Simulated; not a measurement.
# Li2S, PBE: a self-consistent calculation at fixed positions

Program: an electronic-structure code (development build), plane waves with its own PAW datasets. The cell is a known structure type with other elements put in, then strained and with its atoms displaced. It was generated, and needn't be a real material.

## Input

Lengths are in Å, energies in eV and positions fractional. Keys for the starting density, mixing and convergence are left out.

```yaml
crystal:
  lattice:
    - [-0.000668, 2.853752, 2.849493]
    - [2.852236, -0.001458, 2.850283]
    - [2.849535, 2.85184, 0.001243]
  atoms:
    - { symbol: Li, position: [0.240857, 0.255993, 0.244107] }
    - { symbol: Li, position: [0.723229, 0.748399, 0.729173] }
    - { symbol: S, position: [0.991263, 0.998741, 0.020569] }
kpoints:
  mp_grid: { grid: [6, 6, 6], shift: [0.0, 0.0, 0.0] }
magnetization:
  spin_polarized: false
scf:
  occupations: { method: fermi_dirac }
  lower_state_search: "off"
hamiltonian:
  pseudopotentials: { kind: paw }
  xc: pbe
basis:
  ecutwfc: 420
```

## Result

- Free energy: -1315.4543 eV per cell, -438.4848 eV per atom (its zero depends on the PAW datasets)
- Energy extrapolated to zero smearing: -1315.4543 eV per cell
- Valence electrons: 12
- k-points at the start of the run: 112
- Spin: not polarised

Electrons near each atom are the smooth valence density's integral over a sphere (radii in Å: Li 1.40, S 1.32). The spheres may overlap, only waves up to 11 Å⁻¹ are summed, and the values aren't ionic charges.

| Atom | Electrons |
|---|---|
| Li 1 | 2.89 |
| Li 2 | 2.91 |
| S 3 | 5.42 |

Long-wave Fourier components of the smooth valence density, as its integral over the cell times exp(-iG·r), in electrons:

| h k l | d, Å | Re | Im |
|---|---|---|---|
| 0 1 0 | 3.294 | 3.07 | 0.03 |
| 1 0 0 | 3.293 | 2.94 | 0.14 |
| 1 1 1 | 3.292 | 3.63 | -0.14 |
| 0 0 1 | 3.290 | 2.94 | -0.44 |
| 1 0 1 | 2.853 | -1.08 | -0.90 |
| 0 1 1 | 2.851 | -1.17 | -0.56 |
| 1 1 0 | 2.849 | -1.15 | -0.20 |
| 1 -1 0 | 2.018 | 3.76 | 0.42 |
| 2 1 1 | 2.016 | 3.62 | 0.86 |
| 1 2 1 | 2.016 | 3.72 | 0.46 |
| 0 1 -1 | 2.016 | 3.76 | -0.19 |
| 1 1 2 | 2.016 | 3.63 | 0.63 |
| 1 0 -1 | 2.015 | 3.76 | 0.23 |
| 1 -1 1 | 1.721 | 0.01 | -0.09 |

This state isn't known to be the ground state.
